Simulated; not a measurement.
# Ca4Si6Mg2, r2SCAN: a self-consistent calculation at fixed positions

Program: an electronic-structure code (development build), plane waves with its own PAW datasets. The cell is a known structure type with other elements put in, then strained and with its atoms displaced. It was generated, and needn't be a real material.

## Input

Lengths are in Å, energies in eV and positions fractional. Keys for the starting density, mixing and convergence are left out.

```yaml
crystal:
  lattice:
    - [-4.133251, 6.786288, 0.0607]
    - [4.12294, 0.030511, 4.251962]
    - [4.113208, 6.774707, 0.060144]
  atoms:
    - { symbol: Ca, position: [0.248015, 0.490731, 0.758938] }
    - { symbol: Ca, position: [0.74682, 0.49916, 0.248444] }
    - { symbol: Ca, position: [0.252041, 0.496328, 0.247702] }
    - { symbol: Ca, position: [0.742791, 0.500575, 0.757308] }
    - { symbol: Si, position: [0.841236, 0.995664, 0.322721] }
    - { symbol: Si, position: [0.16207, 0.012228, 0.670909] }
    - { symbol: Si, position: [0.689921, 0.018925, 0.157782] }
    - { symbol: Si, position: [0.316816, 0.990162, 0.839947] }
    - { symbol: Si, position: [0.176361, 0.011767, 0.152672] }
    - { symbol: Si, position: [0.848918, 0.017378, 0.823652] }
    - { symbol: Mg, position: [0.654296, 0.998384, 0.666156] }
    - { symbol: Mg, position: [0.337759, 0.996273, 0.334389] }
kpoints:
  mp_grid: { grid: [4, 4, 4], shift: [0.5, 0.5, 0.5] }
magnetization:
  spin_polarized: false
scf:
  occupations: { method: cold, width: 0.022 }
  lower_state_search: "off"
hamiltonian:
  pseudopotentials: { kind: paw }
  xc: r2scan
basis:
  ecutwfc: 500
```

## Result

- Free energy: -14976.7051 eV per cell, -1248.0588 eV per atom (its zero depends on the PAW datasets)
- Energy extrapolated to zero smearing: -14976.7050 eV per cell
- Valence electrons: 84
- k-points at the start of the run: 32
- Spin: not polarised

Electrons near each atom are the smooth valence density's integral over a sphere (radii in Å: Ca 1.40, Si 1.40, Mg 1.40). The spheres may overlap, only waves up to 11 Å⁻¹ are summed, and the values aren't ionic charges.

| Atom | Electrons |
|---|---|
| Ca 1 | 8.54 |
| Ca 2 | 8.51 |
| Ca 3 | 8.51 |
| Ca 4 | 8.50 |
| Si 5 | 3.72 |
| Si 6 | 3.73 |
| Si 7 | 3.69 |
| Si 8 | 3.71 |
| Si 9 | 3.65 |
| Si 10 | 3.62 |
| Mg 11 | 9.45 |
| Mg 12 | 9.45 |

Long-wave Fourier components of the smooth valence density, as its integral over the cell times exp(-iG·r), in electrons:

| h k l | d, Å | Re | Im |
|---|---|---|---|
| 1 0 1 | 6.780 | -4.43 | -0.32 |
| 1 0 0 | 5.454 | -6.41 | -0.47 |
| 0 1 1 | 5.445 | -6.35 | -0.24 |
| 1 -1 0 | 5.405 | -5.08 | -0.01 |
| 0 0 1 | 5.397 | -4.51 | 0.19 |
| 0 1 0 | 4.252 | 0.73 | -0.97 |
| 1 -1 -1 | 4.123 | 11.9 | -0.30 |
| 1 1 1 | 3.631 | -4.51 | -0.45 |
| 2 0 1 | 3.617 | 11.8 | 1.17 |
| 1 1 2 | 3.610 | 12.0 | 0.52 |
| 2 -1 1 | 3.575 | 12.2 | 0.55 |
| 1 -1 1 | 3.574 | -5.29 | 0.27 |
| 1 0 2 | 3.568 | 12.5 | -0.06 |
| 2 -1 0 | 3.527 | 14.1 | 0.24 |

This state isn't known to be the ground state.
